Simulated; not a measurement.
# P2ZrH2Br6, PBE: a self-consistent calculation at fixed positions

Program: an electronic-structure code (development build), plane waves with its own PAW datasets. The cell is a known structure type with other elements put in, then strained and with its atoms displaced. It was generated, and needn't be a real material.

## Input

Lengths are in Å, energies in eV and positions fractional. Keys for the starting density, mixing and convergence are left out.

```yaml
crystal:
  lattice:
    - [7.160519, 0.004559, 0.021045]
    - [-3.576311, 6.208618, -0.172763]
    - [0.02167, -0.192907, 7.52863]
  atoms:
    - { symbol: P, position: [0.326237, 0.658772, 0.296579] }
    - { symbol: P, position: [0.66018, 0.327803, 0.697754] }
    - { symbol: Zr, position: [8.4e-05, 0.989917, 0.997866] }
    - { symbol: H, position: [0.332674, 0.668254, 0.550476] }
    - { symbol: H, position: [0.665409, 0.332535, 0.447518] }
    - { symbol: Br, position: [0.184798, 0.820772, 0.208964] }
    - { symbol: Br, position: [0.178783, 0.362965, 0.218507] }
    - { symbol: Br, position: [0.635204, 0.817418, 0.210748] }
    - { symbol: Br, position: [0.819842, 0.178069, 0.779361] }
    - { symbol: Br, position: [0.82182, 0.639937, 0.788716] }
    - { symbol: Br, position: [0.362669, 0.185025, 0.788476] }
kpoints:
  mp_grid: { grid: [3, 3, 3], shift: [0.0, 0.0, 0.0] }
magnetization:
  spin_polarized: false
scf:
  occupations: { method: fermi_dirac }
  lower_state_search: "off"
hamiltonian:
  pseudopotentials: { kind: paw }
  xc: pbe
basis:
  ecutwfc: 420
```

## Result

- Free energy: -22416.8607 eV per cell, -2037.8964 eV per atom (its zero depends on the PAW datasets)
- Energy extrapolated to zero smearing: -22416.7284 eV per cell
- Valence electrons: 66
- k-points at the start of the run: 14
- Spin: not polarised

Electrons near each atom are the smooth valence density's integral over a sphere (radii in Å: P 1.39, Zr 1.40, H 0.66, Br 1.40). The spheres may overlap, only waves up to 11 Å⁻¹ are summed, and the values aren't ionic charges.

| Atom | Electrons |
|---|---|
| P 1 | 5.87 |
| P 2 | 5.69 |
| Zr 3 | 10.13 |
| H 4 | 0.55 |
| H 5 | 0.56 |
| Br 6 | 6.43 |
| Br 7 | 6.54 |
| Br 8 | 6.39 |
| Br 9 | 6.38 |
| Br 10 | 6.45 |
| Br 11 | 6.45 |

Long-wave Fourier components of the smooth valence density, as its integral over the cell times exp(-iG·r), in electrons:

| h k l | d, Å | Re | Im |
|---|---|---|---|
| 0 0 1 | 7.521 | 14.2 | 0.15 |
| 1 0 0 | 6.206 | 7.20 | -0.26 |
| 0 1 0 | 6.205 | 7.20 | 0.58 |
| 1 -1 0 | 6.198 | 7.20 | -0.41 |
| 0 1 -1 | 4.912 | -3.77 | 0.77 |
| 1 -1 1 | 4.857 | 26.0 | -0.48 |
| 1 0 -1 | 4.836 | 25.8 | -0.32 |
| 1 0 1 | 4.739 | -3.94 | -0.02 |
| 1 -1 -1 | 4.712 | -3.57 | -1.27 |
| 0 1 1 | 4.669 | 25.3 | 1.60 |
| 0 0 2 | 3.760 | -16.5 | -0.14 |
| 1 1 0 | 3.584 | 6.49 | 0.87 |
| 2 -1 0 | 3.580 | 6.47 | -0.12 |
| 1 -2 0 | 3.579 | 6.41 | -0.90 |

This state isn't known to be the ground state.
